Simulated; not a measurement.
# NaYbSe2, PBE: a self-consistent calculation at fixed positions

Program: an electronic-structure code (development build), plane waves with its own PAW datasets. The cell matches entry 8100306 of the Crystallography Open Database, at 1.003 times its volume per atom.

## Input

Lengths are in Å, energies in eV and positions fractional. Keys for the starting density, mixing and convergence are left out.

```yaml
crystal:
  lattice:
    - [2.030313, 3.516604, 0.0]
    - [-2.030313, 3.516604, 0.0]
    - [0.0, -2.344399, 6.930531]
  atoms:
    - { symbol: Na, position: [0.0, 0.0, 0.0] }
    - { symbol: Yb, position: [0.5, 0.5, 0.5] }
    - { symbol: Se, position: [0.24238, 0.24238, 0.72714] }
    - { symbol: Se, position: [0.75762, 0.75762, 0.27286] }
kpoints:
  mp_grid: { grid: [5, 5, 3], shift: [0.5, 0.5, 0.5] }
magnetization:
  spin_polarized: false
scf:
  occupations: { method: fermi_dirac }
  lower_state_search: "off"
hamiltonian:
  pseudopotentials: { kind: paw }
  xc: pbe
basis:
  ecutwfc: 420
```

## Result

- Free energy: -26225.4662 eV per cell, -6556.3666 eV per atom (its zero depends on the PAW datasets)
- Energy extrapolated to zero smearing: -26225.3717 eV per cell
- Valence electrons: 65
- k-points at the start of the run: 24
- Spin: not polarised

Electrons near each atom are the smooth valence density's integral over a sphere (radii in Å: Na 1.40, Yb 1.40, Se 1.40). The spheres may overlap, only waves up to 11 Å⁻¹ are summed, and the values aren't ionic charges.

| Atom | Electrons |
|---|---|
| Na 1 | 8.26 |
| Yb 2 | 21.99 |
| Se 3 | 15.09 |
| Se 4 | 15.09 |

Long-wave Fourier components of the smooth valence density, as its integral over the cell times exp(-iG·r), in electrons:

| h k l | d, Å | Re | Im |
|---|---|---|---|
| 0 0 1 | 6.931 | -17.8 | 0.00 |
| 1 1 -1 | 3.467 | -9.52 | 0.00 |
| 0 1 0 | 3.467 | -9.52 | 0.00 |
| 1 0 0 | 3.467 | -9.52 | 0.00 |
| 0 0 2 | 3.465 | 1.84 | 0.00 |
| 1 1 0 | 3.331 | 1.03 | 0.00 |
| 0 1 -1 | 3.331 | 1.03 | 0.00 |
| 1 0 -1 | 3.331 | 1.03 | 0.00 |
| 1 1 -2 | 2.913 | 43.7 | 0.00 |
| 0 1 1 | 2.913 | 43.7 | 0.00 |
| 1 0 1 | 2.913 | 43.7 | 0.00 |
| 1 1 1 | 2.685 | -4.11 | 0.00 |
| 0 1 -2 | 2.685 | -4.11 | 0.00 |
| 1 0 -2 | 2.685 | -4.11 | 0.00 |

This state isn't known to be the ground state.
